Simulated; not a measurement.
# Nb4Sb8Ni4, PBE: a self-consistent calculation at fixed positions

Program: an electronic-structure code (development build), plane waves with its own PAW datasets. The cell is a known structure type with other elements put in, then strained and with its atoms displaced. It was generated, and needn't be a real material.

## Input

Lengths are in Å, energies in eV and positions fractional. Keys for the starting density, mixing and convergence are left out.

```yaml
crystal:
  lattice:
    - [5.870674, -0.020213, 0.015903]
    - [-0.012615, 3.699143, -0.003302]
    - [0.035335, -0.011755, 13.042617]
  atoms:
    - { symbol: Nb, position: [0.021972, 0.186802, 0.184408] }
    - { symbol: Nb, position: [0.507712, 0.759211, 0.655856] }
    - { symbol: Nb, position: [0.481191, 0.154316, 0.32266] }
    - { symbol: Nb, position: [0.979899, 0.807781, 0.831231] }
    - { symbol: Sb, position: [0.161859, 0.282816, 0.683597] }
    - { symbol: Sb, position: [0.378151, 0.758089, 0.169339] }
    - { symbol: Sb, position: [0.660117, 0.26554, 0.816631] }
    - { symbol: Sb, position: [0.825691, 0.71673, 0.312594] }
    - { symbol: Ni, position: [0.018709, 0.245601, 0.404651] }
    - { symbol: Ni, position: [0.462195, 0.657892, 0.89779] }
    - { symbol: Ni, position: [0.538331, 0.265153, 0.082368] }
    - { symbol: Ni, position: [0.995487, 0.808638, 0.588505] }
    - { symbol: Sb, position: [0.188174, 0.266834, 0.954842] }
    - { symbol: Sb, position: [0.313116, 0.74579, 0.462842] }
    - { symbol: Sb, position: [0.683158, 0.232717, 0.526142] }
    - { symbol: Sb, position: [0.817504, 0.764852, 0.050002] }
kpoints:
  mp_grid: { grid: [3, 5, 2], shift: [0.0, 0.5, 0.0] }
magnetization:
  spin_polarized: false
scf:
  occupations: { method: fermi_dirac }
  lower_state_search: "off"
hamiltonian:
  pseudopotentials: { kind: paw }
  xc: pbe
basis:
  ecutwfc: 420
```

## Result

- Free energy: -93442.4396 eV per cell, -5840.1525 eV per atom (its zero depends on the PAW datasets)
- Energy extrapolated to zero smearing: -93442.3375 eV per cell
- Valence electrons: 244
- k-points at the start of the run: 16
- Spin: not polarised

Electrons near each atom are the smooth valence density's integral over a sphere (radii in Å: Nb 1.40, Sb 1.40, Ni 1.38). The spheres may overlap, only waves up to 11 Å⁻¹ are summed, and the values aren't ionic charges.

| Atom | Electrons |
|---|---|
| Nb 1 | 11.51 |
| Nb 2 | 11.53 |
| Nb 3 | 11.64 |
| Nb 4 | 11.58 |
| Sb 5 | 13.43 |
| Sb 6 | 13.60 |
| Sb 7 | 13.62 |
| Sb 8 | 13.52 |
| Ni 9 | 17.92 |
| Ni 10 | 18.15 |
| Ni 11 | 18.09 |
| Ni 12 | 17.93 |
| Sb 13 | 13.43 |
| Sb 14 | 13.47 |
| Sb 15 | 13.42 |
| Sb 16 | 13.39 |

Long-wave Fourier components of the smooth valence density, as its integral over the cell times exp(-iG·r), in electrons:

| h k l | d, Å | Re | Im |
|---|---|---|---|
| 0 0 1 | 13.043 | -0.67 | -1.16 |
| 0 0 2 | 6.521 | 14.5 | 1.29 |
| 1 0 0 | 5.870 | -2.77 | -0.18 |
| 1 0 1 | 5.364 | -23.3 | 2.16 |
| 1 0 -1 | 5.342 | -31.0 | 1.17 |
| 1 0 2 | 4.375 | -1.63 | 0.37 |
| 1 0 -2 | 4.351 | -1.55 | -3.86 |
| 0 0 3 | 4.348 | -5.31 | 1.11 |
| 0 1 0 | 3.699 | 3.69 | -1.68 |
| 0 1 -1 | 3.560 | -1.50 | 5.16 |
| 0 1 1 | 3.557 | -21.7 | -9.59 |
| 1 0 3 | 3.503 | 17.6 | -0.48 |
| 1 0 -3 | 3.485 | 5.38 | -4.09 |
| 0 0 4 | 3.261 | -35.0 | -7.24 |

This state isn't known to be the ground state.
